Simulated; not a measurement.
# Li2Se, a composed functional: a self-consistent calculation at fixed positions

Program: an electronic-structure code (development build), plane waves with its own PAW datasets. The cell is a crystal's, with a point defect. It was generated, and needn't be a real material.

## Input

Lengths are in Å, energies in eV and positions fractional. Keys for the starting density, mixing and convergence are left out.

```yaml
crystal:
  lattice:
    - [-0.152241, 2.988657, 3.150745]
    - [2.9103, 0.031593, 2.966912]
    - [2.940414, 2.834938, 0.001478]
  atoms:
    - { symbol: Li, position: [0.302515, 0.221348, 0.321801] }
    - { symbol: Li, position: [0.68706, 0.724499, 0.830396] }
    - { symbol: Se, position: [0.967777, 0.006898, 0.010731] }
kpoints:
  mp_grid: { grid: [5, 5, 5], shift: [0.5, 0.5, 0.0] }
magnetization:
  spin_polarized: false
scf:
  occupations: { method: gaussian, width: 0.0628 }
  lower_state_search: "off"
hamiltonian:
  pseudopotentials: { kind: paw }
  xc: { exchange: rpw86, correlation: none }
basis:
  ecutwfc: 420
```

## Result

- Free energy: -5868.8716 eV per cell, -1956.2905 eV per atom (its zero depends on the PAW datasets)
- Energy extrapolated to zero smearing: -5868.8716 eV per cell
- Valence electrons: 22
- k-points at the start of the run: 63
- Spin: not polarised

Electrons near each atom are the smooth valence density's integral over a sphere (radii in Å: Li 1.40, Se 1.40). The spheres may overlap, only waves up to 11 Å⁻¹ are summed, and the values aren't ionic charges.

| Atom | Electrons |
|---|---|
| Li 1 | 2.84 |
| Li 2 | 2.84 |
| Se 3 | 15.19 |

Long-wave Fourier components of the smooth valence density, as its integral over the cell times exp(-iG·r), in electrons:

| h k l | d, Å | Re | Im |
|---|---|---|---|
| 1 0 0 | 3.632 | 10.6 | 2.44 |
| 1 1 1 | 3.397 | 13.0 | 0.75 |
| 0 0 1 | 3.388 | 11.9 | -0.83 |
| 0 1 0 | 3.351 | 11.8 | -0.51 |
| 1 1 0 | 3.050 | 7.53 | 1.05 |
| 0 1 1 | 2.996 | 7.36 | -0.09 |
| 1 0 1 | 2.890 | 7.48 | 2.94 |
| 1 0 -1 | 2.202 | 10.7 | 3.69 |
| 2 1 1 | 2.164 | 10.3 | 1.83 |
| 1 -1 0 | 2.121 | 10.8 | 1.59 |
| 1 2 1 | 2.078 | 10.9 | 0.07 |
| 1 1 2 | 2.041 | 10.0 | -1.81 |
| 0 1 -1 | 2.037 | 10.3 | 2.02 |
| 2 1 0 | 1.898 | 8.68 | 3.02 |

This state isn't known to be the ground state.
